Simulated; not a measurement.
# Ni2TiSn, a composed functional: a self-consistent calculation at fixed positions

Program: an electronic-structure code (development build), plane waves with its own PAW datasets. The cell is strained, with displaced atoms. It was generated, and needn't be a real material.

## Input

Lengths are in Å, energies in eV and positions fractional. Keys for the starting density, mixing and convergence are left out.

```yaml
crystal:
  lattice:
    - [0.091366, 2.953798, 2.998461]
    - [3.220512, -0.067406, 3.157234]
    - [3.099868, 2.991926, 0.053238]
  atoms:
    - { symbol: Ni, position: [0.308142, 0.271247, 0.201754] }
    - { symbol: Ni, position: [0.684434, 0.836294, 0.645287] }
    - { symbol: Ti, position: [0.458123, 0.514359, 0.486972] }
    - { symbol: Sn, position: [0.95996, 0.01264, 0.996056] }
kpoints:
  mp_grid: { grid: [5, 5, 5], shift: [0.5, 0.5, 0.0] }
magnetization:
  spin_polarized: false
scf:
  occupations: { method: gaussian, width: 0.2313 }
  lower_state_search: "off"
hamiltonian:
  pseudopotentials: { kind: paw }
  xc: { exchange: r2scan, correlation: pbe }
basis:
  ecutwfc: 500
```

## Result

- Free energy: -20232.3566 eV per cell, -5058.0891 eV per atom (its zero depends on the PAW datasets)
- Energy extrapolated to zero smearing: -20232.3317 eV per cell
- Valence electrons: 62
- k-points at the start of the run: 63
- Spin: not polarised

Electrons near each atom are the smooth valence density's integral over a sphere (radii in Å: Ni 1.38, Ti 1.40, Sn 1.40). The spheres may overlap, only waves up to 11 Å⁻¹ are summed, and the values aren't ionic charges.

| Atom | Electrons |
|---|---|
| Ni 1 | 18.08 |
| Ni 2 | 18.09 |
| Ti 3 | 10.95 |
| Sn 4 | 12.71 |

Long-wave Fourier components of the smooth valence density, as the integral over the cell of the density times exp(-iG·r), in electrons:

| h k l | d, Å | Re | Im |
|---|---|---|---|
| 0 1 0 | 3.661 | 6.87 | -2.02 |
| 1 1 1 | 3.553 | 11.5 | 1.47 |
| 0 0 1 | 3.478 | -3.47 | -2.81 |
| 1 0 0 | 3.418 | -9.97 | -0.09 |
| 0 1 1 | 3.109 | -11.7 | -4.53 |
| 1 1 0 | 3.045 | -10.4 | 11.2 |
| 1 0 1 | 3.005 | -5.51 | -6.48 |
| 1 2 1 | 2.254 | 33.8 | -2.30 |
| 0 1 -1 | 2.176 | 25.2 | -16.7 |
| 1 -1 0 | 2.169 | 27.8 | 10.2 |
| 1 1 2 | 2.152 | 25.7 | 14.5 |
| 1 0 -1 | 2.104 | 29.6 | -7.29 |
| 2 1 1 | 2.103 | 25.1 | 7.91 |
| 0 2 1 | 1.912 | -4.15 | 0.68 |

This state isn't known to be the ground state. Spin polarisation was switched off, and a magnetic state may lie much lower.
